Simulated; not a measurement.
# NNa3, PBE: a self-consistent calculation at fixed positions

Program: an electronic-structure code (development build), plane waves with its own PAW datasets. The cell is strained, with displaced atoms. It was generated, and needn't be a real material.

## Input

Lengths are in Å, energies in eV and positions fractional. Keys for the starting density, mixing and convergence are left out.

```yaml
crystal:
  lattice:
    - [4.717904, -0.111175, -0.073094]
    - [-0.111175, 4.837711, 0.115856]
    - [-0.073094, 0.115856, 4.621368]
  atoms:
    - { symbol: "N", position: [0.021629, 0.987158, 0.038484] }
    - { symbol: Na, position: [0.48997, 0.978605, 0.007708] }
    - { symbol: Na, position: [0.000504, 0.505403, 0.003444] }
    - { symbol: Na, position: [0.012227, 0.05016, 0.524368] }
kpoints:
  mp_grid: { grid: [4, 4, 4], shift: [0.0, 0.5, 0.5] }
magnetization:
  spin_polarized: false
scf:
  occupations: { method: fermi_dirac }
  lower_state_search: "off"
hamiltonian:
  pseudopotentials: { kind: paw }
  xc: pbe
basis:
  ecutwfc: 420
```

## Result

- Free energy: -4842.1715 eV per cell, -1210.5429 eV per atom (its zero depends on the PAW datasets)
- Energy extrapolated to zero smearing: -4842.1561 eV per cell
- Valence electrons: 32
- k-points at the start of the run: 32
- Spin: not polarised

Electrons near each atom are the smooth valence density's integral over a sphere (radii in Å: N 1.02, Na 1.40). The spheres may overlap, only waves up to 11 Å⁻¹ are summed, and the values aren't ionic charges.

| Atom | Electrons |
|---|---|
| N 1 | 4.54 |
| Na 2 | 8.41 |
| Na 3 | 8.35 |
| Na 4 | 8.42 |

Long-wave Fourier components of the smooth valence density, as its integral over the cell times exp(-iG·r), in electrons:

| h k l | d, Å | Re | Im |
|---|---|---|---|
| 0 1 0 | 4.830 | 12.0 | -0.70 |
| 1 0 0 | 4.713 | 12.4 | -1.74 |
| 0 0 1 | 4.616 | 12.3 | -0.50 |
| 1 -1 0 | 3.452 | -3.29 | 1.09 |
| 0 1 1 | 3.420 | -2.35 | 3.49 |
| 1 0 -1 | 3.348 | -3.02 | -0.77 |
| 1 1 0 | 3.299 | -3.47 | -3.94 |
| 0 1 -1 | 3.260 | -3.30 | 3.60 |
| 1 0 1 | 3.250 | -3.18 | -0.07 |
| 1 -1 -1 | 2.842 | -15.8 | -2.59 |
| 1 1 1 | 2.699 | -15.2 | 1.84 |
| 1 -1 1 | 2.693 | -16.3 | -1.18 |
| 1 1 -1 | 2.669 | -15.7 | 0.61 |
| 0 2 0 | 2.415 | 19.2 | -1.94 |

This state isn't known to be the ground state.
